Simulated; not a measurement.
# S2TlCo2, PBE0: a self-consistent calculation at fixed positions

Program: an electronic-structure code (development build), plane waves with its own PAW datasets. The cell matches entry 1524706 of the Crystallography Open Database, at 1.042 times its volume per atom.

## Input

Lengths are in Å, energies in eV and positions fractional. Keys for the starting density, mixing and convergence are left out.

```yaml
crystal:
  lattice:
    - [0.0, 3.793058, 0.0]
    - [3.793058, 0.0, 0.0]
    - [1.896529, 1.896529, -6.568145]
  atoms:
    - { symbol: S, position: [0.3474, 0.3474, 0.3052] }
    - { symbol: S, position: [0.6526, 0.6526, 0.6948] }
    - { symbol: Tl, position: [0.0, 0.0, 0.0] }
    - { symbol: Co, position: [0.75, 0.25, 0.5] }
    - { symbol: Co, position: [0.25, 0.75, 0.5] }
kpoints:
  mp_grid: { grid: [3, 3, 2], shift: [0, 0, 0] }
magnetization:
  spin_polarized: false
scf:
  occupations: { method: fermi_dirac }
hamiltonian:
  pseudopotentials: { kind: paw }
  xc: pbe0
basis:
  ecutwfc: 420
```

## Result

The hybrid ran on the mesh above. Its free energy and density were then corrected to a 5×5×3 mesh, by adding the change that a PBE run showed between the two meshes.

- Free energy: -23498.3751 eV per cell, -4699.6750 eV per atom (its zero depends on the PAW datasets)
- Valence electrons: 59
- k-points at the start of the run: 8
- Spin: not polarised

Electrons near each atom are the smooth valence density's integral over a sphere (radii in Å: S 1.32, Tl 1.40, Co 1.39). The spheres may overlap, only waves up to 11 Å⁻¹ are summed, and the values aren't ionic charges.

| Atom | Electrons |
|---|---|
| S 1 | 5.44 |
| S 2 | 5.44 |
| Tl 3 | 11.15 |
| Co 4 | 16.97 |
| Co 5 | 16.97 |

Long-wave Fourier components of the smooth valence density, as its integral over the cell times exp(-iG·r), in electrons:

| h k l | d, Å | Re | Im |
|---|---|---|---|
| 0 0 1 | 6.568 | -24.0 | 0.00 |
| 0 1 0 | 3.644 | 4.29 | 0.00 |
| 0 1 1 | 3.644 | 4.29 | 0.00 |
| 1 0 0 | 3.644 | 4.29 | 0.00 |
| 1 0 1 | 3.644 | 4.29 | 0.00 |
| 0 0 2 | 3.284 | 29.2 | 0.00 |
| 0 1 2 | 2.867 | 11.1 | 0.00 |
| 0 1 -1 | 2.867 | 11.1 | 0.00 |
| 1 0 2 | 2.867 | 11.1 | 0.00 |
| 1 0 -1 | 2.867 | 11.1 | 0.00 |
| 1 1 1 | 2.682 | -13.4 | 0.00 |
| 1 -1 0 | 2.682 | -13.4 | 0.00 |
| 1 1 0 | 2.483 | 27.0 | 0.00 |
| 1 1 2 | 2.483 | 27.0 | 0.00 |

This state isn't known to be the ground state.
